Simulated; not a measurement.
# Cu5Sr2LaS6, a composed functional: a self-consistent calculation at fixed positions

Program: an electronic-structure code (development build), plane waves with its own PAW datasets. The cell is a known structure type with other elements put in, at an estimated volume. It was generated, and needn't be a real material.

## Input

Lengths are in Å, energies in eV and positions fractional. Keys for the starting density, mixing and convergence are left out.

```yaml
crystal:
  lattice:
    - [0.0, 3.995353, 0.0]
    - [6.570272, -1.997676, 0.0]
    - [0.888283, 0.0, -10.556186]
  atoms:
    - { symbol: Cu, position: [0.01946, 0.03892, 0.7454] }
    - { symbol: Cu, position: [0.98054, 0.96108, 0.2546] }
    - { symbol: Cu, position: [0.0, 0.0, 0.0] }
    - { symbol: Sr, position: [0.25106, 0.50212, 0.29239] }
    - { symbol: Sr, position: [0.74894, 0.49788, 0.70761] }
    - { symbol: La, position: [0.5, 0.0, 0.5] }
    - { symbol: S, position: [0.157, 0.314, 0.8984] }
    - { symbol: S, position: [0.843, 0.686, 0.1016] }
    - { symbol: S, position: [0.1336, 0.2672, 0.5515] }
    - { symbol: S, position: [0.8664, 0.7328, 0.4485] }
    - { symbol: Cu, position: [0.3505, 0.701, 0.96514] }
    - { symbol: Cu, position: [0.6495, 0.299, 0.03486] }
    - { symbol: S, position: [0.4136, 0.8272, 0.7437] }
    - { symbol: S, position: [0.5864, 0.1728, 0.2563] }
kpoints:
  mp_grid: { grid: [5, 3, 2], shift: [0.0, 0.0, 0.5] }
magnetization:
  spin_polarized: false
scf:
  occupations: { method: fermi_dirac, width: 0.0464 }
  lower_state_search: "off"
hamiltonian:
  pseudopotentials: { kind: paw }
  xc: { exchange: pbe, correlation: lda }
basis:
  ecutwfc: 420
```

## Result

- Free energy: -52302.8555 eV per cell, -3735.9183 eV per atom (its zero depends on the PAW datasets)
- Energy extrapolated to zero smearing: -52302.8555 eV per cell
- Valence electrons: 162
- k-points at the start of the run: 15
- Spin: not polarised

Electrons near each atom are the smooth valence density's integral over a sphere (radii in Å: Cu 1.40, Sr 1.40, La 1.40, S 1.32). The spheres may overlap, only waves up to 11 Å⁻¹ are summed, and the values aren't ionic charges.

| Atom | Electrons |
|---|---|
| Cu 1 | 18.50 |
| Cu 2 | 18.50 |
| Cu 3 | 18.57 |
| Sr 4 | 8.05 |
| Sr 5 | 8.05 |
| La 6 | 8.40 |
| S 7 | 5.49 |
| S 8 | 5.49 |
| S 9 | 5.54 |
| S 10 | 5.54 |
| Cu 11 | 18.35 |
| Cu 12 | 18.35 |
| S 13 | 5.52 |
| S 14 | 5.52 |

Long-wave Fourier components of the smooth valence density, as its integral over the cell times exp(-iG·r), in electrons:

| h k l | d, Å | Re | Im |
|---|---|---|---|
| 0 0 1 | 10.556 | 36.7 | 0.00 |
| 0 1 0 | 6.547 | 33.7 | 0.00 |
| 0 1 1 | 5.785 | 1.16 | 0.00 |
| 0 1 -1 | 5.366 | -1.03 | 0.00 |
| 0 0 2 | 5.278 | 9.93 | 0.00 |
| 0 1 2 | 4.289 | -23.4 | 0.00 |
| 0 1 -2 | 3.950 | -1.82 | 0.00 |
| 1 0 0 | 3.821 | 25.8 | 0.00 |
| 1 -1 0 | 3.821 | 25.8 | 0.00 |
| 1 0 1 | 3.622 | 8.16 | 0.00 |
| 1 -1 -1 | 3.622 | 8.16 | 0.00 |
| 1 0 -1 | 3.565 | -6.51 | 0.00 |
| 1 -1 1 | 3.565 | -6.51 | 0.00 |
| 0 0 3 | 3.519 | 40.2 | 0.00 |

This state isn't known to be the ground state.
